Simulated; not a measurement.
# Li2PrBi2, PBEsol: a self-consistent calculation at fixed positions

Program: an electronic-structure code (development build), plane waves with its own PAW datasets. The cell is a crystal's, with a point defect. It was generated, and needn't be a real material.

## Input

Lengths are in Å, energies in eV and positions fractional. Keys for the starting density, mixing and convergence are left out.

```yaml
crystal:
  lattice:
    - [2.300328, 3.985383, 0.000528]
    - [-2.301165, 3.985866, 0.000455]
    - [0.000116, 0.000904, 7.329003]
  atoms:
    - { symbol: Li, position: [0.345114, 0.316412, 0.62342] }
    - { symbol: Li, position: [0.662373, 0.706586, 0.402296] }
    - { symbol: Pr, position: [0.014982, 0.976708, 0.976422], spin: 2.0 }
    - { symbol: Bi, position: [0.33309, 0.293653, 0.271801] }
    - { symbol: Bi, position: [0.654689, 0.701199, 0.714863] }
kpoints:
  mp_grid: { grid: [5, 5, 3], shift: [0.0, 0.0, 0.5] }
magnetization:
  spin_polarized: true
scf:
  occupations: { method: cold, width: 0.045 }
hamiltonian:
  pseudopotentials: { kind: paw }
  xc: pbesol
basis:
  ecutwfc: 420
```

## Result

- Free energy: -31733.2145 eV per cell, -6346.6429 eV per atom (its zero depends on the PAW datasets)
- Energy extrapolated to zero smearing: -31733.2143 eV per cell
- Valence electrons: 49
- k-points at the start of the run: 38
- Spin: collinear
- Total spin moment of the cell: about 2.0 μB

Electrons near each atom are the smooth valence density's integral over a sphere (radii in Å: Li 1.40, Pr 1.40, Bi 1.40). The spheres may overlap, only waves up to 11 Å⁻¹ are summed, and the values aren't ionic charges. The spin moments are the program's own, from other spheres that don't overlap.

| Atom | Electrons | Spin moment, μB |
|---|---|---|
| Li 1 | 2.92 | -0.01 |
| Li 2 | 3.09 | -0.01 |
| Pr 3 | 10.35 | 2.10 |
| Bi 4 | 12.97 | 0.00 |
| Bi 5 | 13.10 | -0.01 |

Long-wave Fourier components of the smooth valence density, as its integral over the cell times exp(-iG·r), in electrons:

| h k l | d, Å | Re | Im |
|---|---|---|---|
| 0 0 1 | 7.329 | 2.00 | 1.76 |
| 1 1 0 | 3.986 | -8.41 | -0.10 |
| 0 1 0 | 3.986 | 0.34 | 1.18 |
| 1 0 0 | 3.985 | -5.56 | -1.07 |
| 0 0 2 | 3.664 | -10.3 | 0.44 |
| 1 1 1 | 3.502 | 22.1 | 2.88 |
| 0 1 1 | 3.501 | -6.59 | 0.47 |
| 0 1 -1 | 3.501 | 23.7 | -0.48 |
| 1 0 1 | 3.501 | -3.05 | -1.16 |
| 1 1 -1 | 3.501 | -0.87 | -0.83 |
| 1 0 -1 | 3.501 | 23.2 | -1.69 |
| 1 1 2 | 2.698 | 11.6 | 1.73 |
| 0 1 2 | 2.698 | 9.31 | 3.70 |
| 1 0 2 | 2.697 | 12.5 | 2.90 |

This state isn't known to be the ground state. An open f shell has many self-consistent states, and a run often ends in a higher one.
